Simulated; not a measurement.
# CdGa2Bi4, PBE: a self-consistent calculation at fixed positions

Program: an electronic-structure code (development build), plane waves with its own PAW datasets. The cell is a known structure type with other elements put in, at an estimated volume. It was generated, and needn't be a real material.

## Input

Lengths are in Å, energies in eV and positions fractional. Keys for the starting density, mixing and convergence are left out.

```yaml
crystal:
  lattice:
    - [0.0, 6.02552, 0.0]
    - [6.02552, 0.0, 0.0]
    - [3.01276, 3.01276, -5.839602]
  atoms:
    - { symbol: Cd, position: [0.0, 0.0, 0.0] }
    - { symbol: Ga, position: [0.75, 0.25, 0.5] }
    - { symbol: Ga, position: [0.5, 0.5, 0.0] }
    - { symbol: Bi, position: [0.395, 0.405, 0.73] }
    - { symbol: Bi, position: [0.595, 0.125, 0.27] }
    - { symbol: Bi, position: [0.875, 0.865, 0.73] }
    - { symbol: Bi, position: [0.135, 0.605, 0.27] }
kpoints:
  mp_grid: { grid: [4, 4, 3], shift: [0.0, 0.0, 0.5] }
magnetization:
  spin_polarized: false
scf:
  occupations: { method: fermi_dirac }
  lower_state_search: "off"
hamiltonian:
  pseudopotentials: { kind: paw }
  xc: pbe
basis:
  ecutwfc: 420
```

## Result

- Free energy: -65403.6409 eV per cell, -9343.3773 eV per atom (its zero depends on the PAW datasets)
- Energy extrapolated to zero smearing: -65403.5723 eV per cell
- Valence electrons: 106
- k-points at the start of the run: 26
- Spin: not polarised

Electrons near each atom are the smooth valence density's integral over a sphere (radii in Å: Cd 1.40, Ga 1.40, Bi 1.40). The spheres may overlap, only waves up to 11 Å⁻¹ are summed, and the values aren't ionic charges.

| Atom | Electrons |
|---|---|
| Cd 1 | 18.93 |
| Ga 2 | 12.39 |
| Ga 3 | 12.40 |
| Bi 4 | 12.98 |
| Bi 5 | 12.98 |
| Bi 6 | 12.98 |
| Bi 7 | 12.98 |

Long-wave Fourier components of the smooth valence density, as its integral over the cell times exp(-iG·r), in electrons:

| h k l | d, Å | Re | Im |
|---|---|---|---|
| 0 0 1 | 5.840 | 11.5 | 0.00 |
| 0 1 0 | 5.355 | 3.04 | -10.2 |
| 0 1 1 | 5.355 | 3.04 | 10.2 |
| 1 0 0 | 5.355 | 3.05 | 10.2 |
| 1 0 1 | 5.355 | 3.04 | -10.2 |
| 1 1 1 | 4.261 | 16.4 | 0.00 |
| 1 -1 0 | 4.261 | 16.4 | 0.00 |
| 1 1 0 | 3.442 | 34.1 | 35.4 |
| 1 1 2 | 3.442 | 34.1 | -35.4 |
| 1 -1 1 | 3.442 | 34.1 | 35.4 |
| 1 -1 -1 | 3.442 | 34.1 | -35.4 |
| 0 1 2 | 3.270 | 7.35 | -10.1 |
| 0 1 -1 | 3.270 | 7.35 | 10.1 |
| 1 0 2 | 3.270 | 7.35 | 10.1 |

This state isn't known to be the ground state.
